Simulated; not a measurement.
# Ni2As4, PBE0: a self-consistent calculation at fixed positions

Program: an electronic-structure code (development build), plane waves with its own PAW datasets. The cell is a known structure type with other elements put in, then strained and with its atoms displaced. It was generated, and needn't be a real material.

## Input

Lengths are in Å, energies in eV and positions fractional. Keys for the starting density, mixing and convergence are left out.

```yaml
crystal:
  lattice:
    - [5.157104, -0.020742, 0.100393]
    - [-0.023629, 6.069095, -0.046438]
    - [0.054905, -0.022294, 2.942467]
  atoms:
    - { symbol: Ni, position: [0.014434, 0.004901, 0.98951], spin: 2.0 }
    - { symbol: Ni, position: [0.498676, 0.49247, 0.450196], spin: 2.0 }
    - { symbol: As, position: [0.144501, 0.372077, 0.959859], spin: 0.0 }
    - { symbol: As, position: [0.813539, 0.637973, 0.989906], spin: 0.0 }
    - { symbol: As, position: [0.665905, 0.133639, 0.479063], spin: 0.0 }
    - { symbol: As, position: [0.337592, 0.862128, 0.522058], spin: 0.0 }
kpoints:
  mp_grid: { grid: [2, 2, 4], shift: [0, 0, 0] }
magnetization:
  spin_polarized: true
scf:
  occupations: { method: fermi_dirac, width: 0.0116 }
hamiltonian:
  pseudopotentials: { kind: paw }
  xc: pbe0
basis:
  ecutwfc: 420
```

## Result

The hybrid ran on the mesh above. Its free energy and density were then corrected to a 4×3×6 mesh, by adding the change that a PBE run showed between the two meshes.

- Free energy: -31105.3446 eV per cell, -5184.2241 eV per atom (its zero depends on the PAW datasets)
- Valence electrons: 96
- k-points at the start of the run: 12
- Spin: collinear
- Total spin moment of the cell: about 0.0 μB

Electrons near each atom are the smooth valence density's integral over a sphere (radii in Å: Ni 1.38, As 1.40). The spheres may overlap, only waves up to 11 Å⁻¹ are summed, and the values aren't ionic charges. The spin moments are the program's own, from other spheres that don't overlap.

| Atom | Electrons | Spin moment, μB |
|---|---|---|
| Ni 1 | 18.09 | 0.11 |
| Ni 2 | 18.14 | -0.10 |
| As 3 | 14.24 | 0.00 |
| As 4 | 14.24 | 0.01 |
| As 5 | 14.21 | -0.01 |
| As 6 | 14.24 | -0.01 |

Long-wave Fourier components of the smooth valence density, as the integral over the cell of the density times exp(-iG·r), in electrons:

| h k l | d, Å | Re | Im |
|---|---|---|---|
| 0 1 0 | 6.068 | -0.33 | -0.51 |
| 1 0 0 | 5.154 | -0.36 | 0.23 |
| 1 -1 0 | 3.943 | 14.4 | 0.17 |
| 1 1 0 | 3.914 | 14.8 | -3.25 |
| 0 2 0 | 3.034 | 22.7 | 0.50 |
| 0 0 1 | 2.941 | 0.47 | -0.12 |
| 0 1 -1 | 2.662 | 1.65 | -2.24 |
| 0 1 1 | 2.631 | 0.06 | 3.44 |
| 1 -2 0 | 2.623 | -30.3 | -1.92 |
| 1 2 0 | 2.606 | 31.1 | -1.96 |
| 1 0 1 | 2.597 | 46.2 | 6.56 |
| 2 0 0 | 2.577 | 8.03 | -4.17 |
| 1 0 -1 | 2.513 | 38.5 | -5.93 |
| 1 -1 1 | 2.402 | 20.8 | -2.55 |

This state isn't known to be the ground state. The atoms' spin moments are those before the correction to the finer mesh.
